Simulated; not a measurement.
# Cs4Sn2Sb4, PBE: a self-consistent calculation at fixed positions

Program: an electronic-structure code (development build), plane waves with its own PAW datasets. The cell is a known structure type with other elements put in, then strained and with its atoms displaced. It was generated, and needn't be a real material.

## Input

Lengths are in Å, energies in eV and positions fractional. Keys for the starting density, mixing and convergence are left out.

```yaml
crystal:
  lattice:
    - [0.027438, 0.069421, 7.068979]
    - [7.47963, -3.830908, 3.524805]
    - [7.48409, 3.891365, -3.466966]
  atoms:
    - { symbol: Cs, position: [0.336042, 0.01858, 0.688854] }
    - { symbol: Cs, position: [0.660845, 0.989538, 0.305391] }
    - { symbol: Cs, position: [0.158618, 0.696312, 0.004258] }
    - { symbol: Cs, position: [0.843395, 0.303849, 0.989833] }
    - { symbol: Sn, position: [0.239182, 0.503588, 0.49656] }
    - { symbol: Sn, position: [0.751857, 0.496865, 0.49715] }
    - { symbol: Sb, position: [0.320008, 0.770578, 0.420638] }
    - { symbol: Sb, position: [0.667289, 0.228989, 0.580712] }
    - { symbol: Sb, position: [0.180961, 0.42285, 0.77635] }
    - { symbol: Sb, position: [0.812559, 0.58435, 0.219738] }
kpoints:
  mp_grid: { grid: [4, 3, 3], shift: [0.5, 0.5, 0.0] }
magnetization:
  spin_polarized: false
scf:
  occupations: { method: fermi_dirac }
  lower_state_search: "off"
hamiltonian:
  pseudopotentials: { kind: paw }
  xc: pbe
basis:
  ecutwfc: 420
```

## Result

- Free energy: -60671.8895 eV per cell, -6067.1890 eV per atom (its zero depends on the PAW datasets)
- Energy extrapolated to zero smearing: -60671.8859 eV per cell
- Valence electrons: 124
- k-points at the start of the run: 18
- Spin: not polarised

Electrons near each atom are the smooth valence density's integral over a sphere (radii in Å: Cs 1.40, Sn 1.40, Sb 1.40). The spheres may overlap, only waves up to 11 Å⁻¹ are summed, and the values aren't ionic charges.

| Atom | Electrons |
|---|---|
| Cs 1 | 6.70 |
| Cs 2 | 6.70 |
| Cs 3 | 6.70 |
| Cs 4 | 6.70 |
| Sn 5 | 12.51 |
| Sn 6 | 12.47 |
| Sb 7 | 13.28 |
| Sb 8 | 13.29 |
| Sb 9 | 13.27 |
| Sb 10 | 13.29 |

Long-wave Fourier components of the smooth valence density, as its integral over the cell times exp(-iG·r), in electrons:

| h k l | d, Å | Re | Im |
|---|---|---|---|
| 0 1 1 | 7.481 | 35.9 | 0.28 |
| 0 0 1 | 6.933 | -34.5 | -0.15 |
| 0 1 0 | 6.887 | -35.3 | 0.22 |
| 1 1 0 | 6.410 | 0.27 | 1.00 |
| 1 0 -1 | 6.372 | -1.19 | 0.66 |
| 1 0 0 | 5.287 | -0.27 | -0.33 |
| 1 1 -1 | 5.184 | 1.16 | -0.61 |
| 1 1 1 | 4.340 | -22.9 | -0.91 |
| 1 -1 -1 | 4.295 | 22.5 | 1.47 |
| 1 2 0 | 4.262 | 21.6 | 0.46 |
| 1 0 -2 | 4.261 | -21.9 | -1.55 |
| 0 1 2 | 4.216 | -25.6 | -0.79 |
| 0 2 1 | 4.185 | -24.7 | 0.08 |
| 1 2 1 | 4.090 | 1.69 | -0.60 |

This state isn't known to be the ground state.
